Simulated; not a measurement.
# W2Fe2O8, PBE +U: a self-consistent calculation at fixed positions

Program: an electronic-structure code (development build), plane waves with its own PAW datasets. The cell matches entry 1567215 of the Crystallography Open Database, at 0.992 times its volume per atom.

## Input

Lengths are in Å, energies in eV and positions fractional. Keys for the starting density, mixing and convergence are left out.

```yaml
crystal:
  lattice:
    - [4.72262078, 0.0, 0.0]
    - [0.0, 5.72609155, 0.0]
    - [-0.00696141, 0.0, 4.97868709]
  atoms:
    - { symbol: W, position: [0.0, 0.16416, 0.25], spin: 1.0 }
    - { symbol: W, position: [0.0, 0.83584, 0.75], spin: -1.0 }
    - { symbol: Fe, position: [0.5, 0.32319, 0.75], spin: 4.0 }
    - { symbol: Fe, position: [0.5, 0.67681, 0.25], spin: -4.0 }
    - { symbol: O, position: [0.2167, 0.39683, 0.5833] }
    - { symbol: O, position: [0.7833, 0.39683, 0.9167] }
    - { symbol: O, position: [0.7833, 0.60317, 0.4167] }
    - { symbol: O, position: [0.2167, 0.60317, 0.0833] }
    - { symbol: O, position: [0.2583, 0.22504, 0.09] }
    - { symbol: O, position: [0.7417, 0.22504, 0.41] }
    - { symbol: O, position: [0.7417, 0.77496, 0.91] }
    - { symbol: O, position: [0.2583, 0.77496, 0.59] }
kpoints:
  mp_grid: { grid: [4, 3, 4], shift: [0.0, 0.0, 0.5] }
magnetization:
  spin_polarized: true
scf:
  occupations: { method: gaussian, width: 0.0145 }
hamiltonian:
  pseudopotentials: { kind: paw }
  xc: pbe
  hubbard:
    projectors: all-electron-ortho-atomic
    sites:
      - { species: Fe, l: d, u: 6.51, j: 0.96 }
      - { species: W, l: d, u: 4.71, j: 0.97 }
basis:
  ecutwfc: 420
```

## Result

- Free energy: -34227.6723 eV per cell, -2852.3060 eV per atom (its zero depends on the PAW datasets)
- Energy extrapolated to zero smearing: -34227.6723 eV per cell
- Valence electrons: 108
- k-points at the start of the run: 24 (the crystal's symmetry wasn't imposed)
- Spin: collinear
- Total spin moment of the cell: about 0.0 μB

Electrons near each atom are the smooth valence density's integral over a sphere (radii in Å: W 1.40, Fe 1.40, O 0.95). The spheres may overlap, only waves up to 11 Å⁻¹ are summed, and the values aren't ionic charges. The spin moments are the program's own, from other spheres that don't overlap.

| Atom | Electrons | Spin moment, μB |
|---|---|---|
| W 1 | 15.42 | 0.20 |
| W 2 | 15.42 | -0.20 |
| Fe 3 | 17.28 | 2.14 |
| Fe 4 | 17.28 | -2.14 |
| O 5 | 5.72 | -0.08 |
| O 6 | 5.72 | -0.08 |
| O 7 | 5.72 | 0.08 |
| O 8 | 5.72 | 0.08 |
| O 9 | 6.27 | -0.04 |
| O 10 | 6.27 | -0.04 |
| O 11 | 6.27 | 0.04 |
| O 12 | 6.27 | 0.04 |

Long-wave Fourier components of the smooth valence density, as the integral over the cell of the density times exp(-iG·r), in electrons:

| h k l | d, Å | Re | Im |
|---|---|---|---|
| 0 1 0 | 5.726 | -15.5 | 0.00 |
| 1 0 0 | 4.723 | -3.12 | 0.00 |
| 0 1 1 | 3.757 | 2.77 | 0.00 |
| 0 1 -1 | 3.757 | -2.77 | 0.00 |
| 1 1 0 | 3.643 | 16.4 | 0.00 |
| 1 -1 0 | 3.643 | 16.4 | 0.00 |
| 1 1 -1 | 2.942 | 24.8 | 0.00 |
| 1 -1 -1 | 2.942 | -24.8 | 0.00 |
| 1 1 1 | 2.939 | -36.1 | 0.00 |
| 1 -1 1 | 2.939 | 36.1 | 0.00 |
| 0 2 0 | 2.863 | -31.7 | 0.00 |
| 0 0 2 | 2.489 | -17.5 | 0.00 |
| 0 2 1 | 2.482 | -36.2 | 0.00 |
| 0 2 -1 | 2.482 | 36.2 | 0.00 |

A later search on this cell and these settings reached a state 11 meV per atom lower, so the state above isn't the ground state.
